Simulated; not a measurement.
# HfPd, r2SCAN with spin-orbit coupling: a self-consistent calculation at fixed positions

Program: an electronic-structure code (development build), plane waves with its own PAW datasets. The cell is a crystal's, with a point defect. It was generated, and needn't be a real material.

## Input

Lengths are in Å, energies in eV and positions fractional. Keys for the starting density, mixing and convergence are left out.

```yaml
crystal:
  lattice:
    - [-0.011415, 3.168578, 3.207672]
    - [3.267891, -0.041396, 3.237653]
    - [3.229419, 3.160086, -0.002923]
  atoms:
    - { symbol: Hf, position: [0.011654, 0.991856, 0.002223] }
    - { symbol: Pd, position: [0.251222, 0.270841, 0.222979], spin: 1, spin_axis: [0.71474, 0.69939, -0.00065] }
kpoints:
  mp_grid: { grid: [5, 5, 5], shift: [0.5, 0.0, 0.0] }
magnetization:
  noncollinear: true
  spin_orbit: true
scf:
  occupations: { method: cold, width: 0.2965 }
hamiltonian:
  pseudopotentials: { kind: paw_fr }
  xc: r2scan
basis:
  ecutwfc: 500
```

## Result

- Free energy: -22684.5312 eV per cell, -11342.2656 eV per atom (its zero depends on the PAW datasets)
- Energy extrapolated to zero smearing: -22684.5395 eV per cell
- Valence electrons: 44
- k-points at the start of the run: 125
- Spin: spinor wavefunctions, with every site's spin moment under 0.01 μB

Electrons near each atom are the smooth valence density's integral over a sphere (radii in Å: Hf 1.40, Pd 1.40). The spheres may overlap, only waves up to 11 Å⁻¹ are summed, and the values aren't ionic charges.

| Atom | Electrons |
|---|---|
| Hf 1 | 23.58 |
| Pd 2 | 17.29 |

Long-wave Fourier components of the smooth valence density, as the integral over the cell of the density times exp(-iG·r), in electrons:

| h k l | d, Å | Re | Im |
|---|---|---|---|
| 0 1 0 | 3.761 | 17.7 | -12.4 |
| 1 0 0 | 3.715 | 19.2 | -14.9 |
| 0 0 1 | 3.702 | 21.6 | -13.5 |
| 1 1 1 | 3.697 | 18.9 | 12.7 |
| 0 1 1 | 3.254 | 5.77 | 0.19 |
| 1 1 0 | 3.224 | 5.87 | 1.29 |
| 1 0 1 | 3.185 | 5.85 | -3.52 |
| 1 2 1 | 2.300 | 23.0 | -0.67 |
| 1 -1 0 | 2.294 | 22.8 | -0.66 |
| 1 0 -1 | 2.281 | 22.7 | -2.39 |
| 0 1 -1 | 2.277 | 22.4 | -1.69 |
| 1 1 2 | 2.259 | 22.4 | 1.04 |
| 2 1 1 | 2.254 | 22.5 | -1.31 |
| 0 2 1 | 1.971 | 12.6 | 8.17 |

This state isn't known to be the ground state.
